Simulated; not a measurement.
# Sb2Rb6, r2SCAN: a self-consistent calculation at fixed positions

Program: an electronic-structure code (development build), plane waves with its own PAW datasets. The cell is a known structure type with other elements put in, at an estimated volume. It was generated, and needn't be a real material.

## Input

Lengths are in Å, energies in eV and positions fractional. Keys for the starting density, mixing and convergence are left out.

```yaml
crystal:
  lattice:
    - [6.175317, 0.0, 0.0]
    - [-3.087659, 5.347983, 0.0]
    - [0.0, 0.0, 10.917345]
  atoms:
    - { symbol: Sb, position: [0.3333, 0.6667, 0.25] }
    - { symbol: Sb, position: [0.6666, 0.3333, 0.75] }
    - { symbol: Rb, position: [0.0, 0.0, 0.25] }
    - { symbol: Rb, position: [0.0, 0.0, 0.75] }
    - { symbol: Rb, position: [0.3333, 0.6667, 0.583] }
    - { symbol: Rb, position: [0.6666, 0.3333, 0.083] }
    - { symbol: Rb, position: [0.3333, 0.6667, 0.917] }
    - { symbol: Rb, position: [0.6667, 0.3334, 0.417] }
kpoints:
  mp_grid: { grid: [4, 4, 2], shift: [0.0, 0.0, 0.5] }
magnetization:
  spin_polarized: false
scf:
  occupations: { method: fermi_dirac, width: 0.1282 }
  lower_state_search: "off"
hamiltonian:
  pseudopotentials: { kind: paw }
  xc: r2scan
basis:
  ecutwfc: 500
```

## Result

- Free energy: -32670.2081 eV per cell, -4083.7760 eV per atom (its zero depends on the PAW datasets)
- Energy extrapolated to zero smearing: -32670.1996 eV per cell
- Valence electrons: 84
- k-points at the start of the run: 16
- Spin: not polarised

Electrons near each atom are the smooth valence density's integral over a sphere (radii in Å: Sb 1.40, Rb 1.40). The spheres may overlap, only waves up to 11 Å⁻¹ are summed, and the values aren't ionic charges.

| Atom | Electrons |
|---|---|
| Sb 1 | 13.12 |
| Sb 2 | 13.12 |
| Rb 3 | 7.49 |
| Rb 4 | 7.49 |
| Rb 5 | 7.47 |
| Rb 6 | 7.47 |
| Rb 7 | 7.47 |
| Rb 8 | 7.47 |

Long-wave Fourier components of the smooth valence density, as its integral over the cell times exp(-iG·r), in electrons:

| h k l | d, Å | Re | Im |
|---|---|---|---|
| 0 0 2 | 5.459 | -25.9 | 0.00 |
| 0 1 0 | 5.348 | -12.9 | 0.00 |
| 1 -1 0 | 5.348 | -12.9 | -0.01 |
| 1 0 0 | 5.348 | -12.9 | -0.01 |
| 0 1 1 | 4.803 | 10.3 | 0.00 |
| 0 1 -1 | 4.803 | -10.3 | 0.00 |
| 1 -1 1 | 4.803 | 10.3 | 0.00 |
| 1 -1 -1 | 4.803 | -10.3 | 0.00 |
| 1 0 1 | 4.803 | -10.3 | -0.01 |
| 1 0 -1 | 4.803 | 10.3 | 0.00 |
| 0 1 2 | 3.820 | -5.57 | 0.00 |
| 0 1 -2 | 3.820 | -5.56 | 0.00 |
| 1 -1 2 | 3.820 | -5.56 | 0.00 |
| 1 -1 -2 | 3.820 | -5.56 | 0.00 |

This state isn't known to be the ground state.
